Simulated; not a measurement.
# ZnCl2, BLYP: a self-consistent calculation at fixed positions

Program: an electronic-structure code (development build), plane waves with its own PAW datasets. The cell is a known structure type with other elements put in, at an estimated volume. It was generated, and needn't be a real material.

## Input

Lengths are in Å, energies in eV and positions fractional. Keys for the starting density, mixing and convergence are left out.

```yaml
crystal:
  lattice:
    - [1.828377, 3.166842, 0.0]
    - [-1.828377, 3.166842, 0.0]
    - [0.0, -2.111225, 5.761314]
  atoms:
    - { symbol: Zn, position: [0.0, 0.0, 0.0] }
    - { symbol: Cl, position: [0.25, 0.25, 0.75] }
    - { symbol: Cl, position: [0.75, 0.75, 0.25] }
kpoints:
  mp_grid: { grid: [6, 6, 3], shift: [0.5, 0.5, 0.5] }
magnetization:
  spin_polarized: false
scf:
  occupations: { method: fermi_dirac }
  lower_state_search: "off"
hamiltonian:
  pseudopotentials: { kind: paw }
  xc: blyp
basis:
  ecutwfc: 420
```

## Result

- Free energy: -5500.8137 eV per cell, -1833.6046 eV per atom (its zero depends on the PAW datasets)
- Energy extrapolated to zero smearing: -5500.8137 eV per cell
- Valence electrons: 26
- k-points at the start of the run: 33
- Spin: not polarised

Electrons near each atom are the smooth valence density's integral over a sphere (radii in Å: Zn 1.40, Cl 1.28). The spheres may overlap, only waves up to 11 Å⁻¹ are summed, and the values aren't ionic charges.

| Atom | Electrons |
|---|---|
| Zn 1 | 10.94 |
| Cl 2 | 6.20 |
| Cl 3 | 6.20 |

Long-wave Fourier components of the smooth valence density, as the integral over the cell of the density times exp(-iG·r), in electrons:

| h k l | d, Å | Re | Im |
|---|---|---|---|
| 0 0 1 | 5.761 | 10.5 | 0.00 |
| 0 1 0 | 3.115 | 8.51 | 0.00 |
| 1 1 -1 | 3.115 | 8.51 | 0.00 |
| 1 0 0 | 3.115 | 8.51 | 0.00 |
| 0 1 -1 | 2.974 | 1.39 | 0.00 |
| 1 0 -1 | 2.974 | 1.39 | 0.00 |
| 1 1 0 | 2.974 | 1.39 | 0.00 |
| 0 0 2 | 2.881 | 1.62 | 0.00 |
| 0 1 1 | 2.554 | 13.0 | 0.00 |
| 1 0 1 | 2.554 | 13.0 | 0.00 |
| 1 1 -2 | 2.554 | 13.0 | 0.00 |
| 0 1 -2 | 2.335 | 7.12 | 0.00 |
| 1 0 -2 | 2.335 | 7.12 | 0.00 |
| 1 1 1 | 2.335 | 7.12 | 0.00 |

This state isn't known to be the ground state.
